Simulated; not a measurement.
# DyPb3, PBE: a self-consistent calculation at fixed positions

Program: an electronic-structure code (development build), plane waves with its own PAW datasets. The cell is strained, with displaced atoms. It was generated, and needn't be a real material.

## Input

Lengths are in Å, energies in eV and positions fractional. Keys for the starting density, mixing and convergence are left out.

```yaml
crystal:
  lattice:
    - [4.878241, 0.058104, -0.095456]
    - [0.058104, 4.882582, 0.070552]
    - [-0.095456, 0.070552, 4.899852]
  atoms:
    - { symbol: Dy, position: [0.991619, 0.991641, 0.989954] }
    - { symbol: Pb, position: [0.953449, 0.48878, 0.483723] }
    - { symbol: Pb, position: [0.475456, 0.011727, 0.488216] }
    - { symbol: Pb, position: [0.515728, 0.475914, 0.003316] }
kpoints:
  mp_grid: { grid: [4, 4, 4], shift: [0.0, 0.0, 0.5] }
magnetization:
  spin_polarized: true
scf:
  occupations: { method: fermi_dirac }
hamiltonian:
  pseudopotentials: { kind: paw }
  xc: pbe
basis:
  ecutwfc: 420
```

## Result

- Free energy: -46325.9363 eV per cell, -11581.4841 eV per atom (its zero depends on the PAW datasets)
- Energy extrapolated to zero smearing: -46325.8575 eV per cell
- Valence electrons: 62
- k-points at the start of the run: 32
- Spin: collinear
- Total spin moment of the cell: about 4.5 μB

Electrons near each atom are the smooth valence density's integral over a sphere (radii in Å: Dy 1.40, Pb 1.40). The spheres may overlap, only waves up to 11 Å⁻¹ are summed, and the values aren't ionic charges. The spin moments are the program's own, from other spheres that don't overlap.

| Atom | Electrons | Spin moment, μB |
|---|---|---|
| Dy 1 | 17.77 | 4.50 |
| Pb 2 | 12.06 | -0.01 |
| Pb 3 | 12.05 | -0.01 |
| Pb 4 | 12.07 | -0.01 |

Long-wave Fourier components of the smooth valence density, as its integral over the cell times exp(-iG·r), in electrons:

| h k l | d, Å | Re | Im |
|---|---|---|---|
| 0 0 1 | 4.895 | 5.54 | -1.09 |
| 0 1 0 | 4.880 | 5.58 | -2.32 |
| 1 0 0 | 4.874 | 5.18 | 3.36 |
| 1 0 -1 | 3.525 | 5.37 | -0.41 |
| 0 1 1 | 3.508 | 5.06 | 1.94 |
| 1 1 0 | 3.492 | 5.71 | -1.85 |
| 1 -1 0 | 3.407 | 5.32 | -5.83 |
| 0 1 -1 | 3.406 | 5.36 | -0.62 |
| 1 0 1 | 3.388 | 5.52 | 1.24 |
| 1 -1 -1 | 2.862 | 33.1 | -0.43 |
| 1 1 -1 | 2.853 | 33.1 | 2.89 |
| 1 1 1 | 2.833 | 32.1 | 6.47 |
| 1 -1 1 | 2.735 | 31.0 | 3.08 |
| 0 0 2 | 2.448 | 27.9 | 3.14 |

This state isn't known to be the ground state. An open f shell has many self-consistent states, and a run often ends in a higher one.
